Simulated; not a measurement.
# YAg2, PBE: a self-consistent calculation at fixed positions

Program: an electronic-structure code (development build), plane waves with its own PAW datasets. The cell is a known structure type with other elements put in, at an estimated volume. It was generated, and needn't be a real material.

## Input

Lengths are in Å, energies in eV and positions fractional. Keys for the starting density, mixing and convergence are left out.

```yaml
crystal:
  lattice:
    - [0.0, 3.733593, 0.0]
    - [3.733593, 0.0, 0.0]
    - [1.866797, 1.866797, -4.672103]
  atoms:
    - { symbol: "Y", position: [0.0, 0.0, 0.0] }
    - { symbol: Ag, position: [0.326, 0.326, 0.348] }
    - { symbol: Ag, position: [0.674, 0.674, 0.652] }
kpoints:
  mp_grid: { grid: [5, 5, 4], shift: [0.5, 0.5, 0.5] }
magnetization:
  spin_polarized: false
scf:
  occupations: { method: fermi_dirac, width: 0.0772 }
  lower_state_search: "off"
hamiltonian:
  pseudopotentials: { kind: paw }
  xc: pbe
basis:
  ecutwfc: 420
```

## Result

- Free energy: -19030.7664 eV per cell, -6343.5888 eV per atom (its zero depends on the PAW datasets)
- Energy extrapolated to zero smearing: -19030.7482 eV per cell
- Valence electrons: 49
- k-points at the start of the run: 30
- Spin: not polarised

Electrons near each atom are the smooth valence density's integral over a sphere (radii in Å: Y 1.40, Ag 1.40). The spheres may overlap, only waves up to 11 Å⁻¹ are summed, and the values aren't ionic charges.

| Atom | Electrons |
|---|---|
| Y 1 | 8.84 |
| Ag 2 | 18.09 |
| Ag 3 | 18.09 |

Long-wave Fourier components of the smooth valence density, as its integral over the cell times exp(-iG·r), in electrons:

| h k l | d, Å | Re | Im |
|---|---|---|---|
| 0 0 1 | 4.672 | -10.6 | 0.00 |
| 0 1 0 | 3.467 | -6.73 | 0.00 |
| 0 1 1 | 3.467 | -6.73 | 0.00 |
| 1 0 0 | 3.467 | -6.73 | 0.00 |
| 1 0 1 | 3.467 | -6.73 | 0.00 |
| 1 1 1 | 2.640 | 27.2 | 0.00 |
| 1 -1 0 | 2.640 | 27.2 | 0.00 |
| 0 1 2 | 2.392 | 24.3 | 0.00 |
| 0 1 -1 | 2.392 | 24.3 | 0.00 |
| 1 0 2 | 2.392 | 24.3 | 0.00 |
| 1 0 -1 | 2.392 | 24.3 | 0.00 |
| 0 0 2 | 2.336 | -2.99 | 0.00 |
| 1 1 0 | 2.299 | -7.67 | 0.00 |
| 1 1 2 | 2.299 | -7.67 | 0.00 |

This state isn't known to be the ground state.
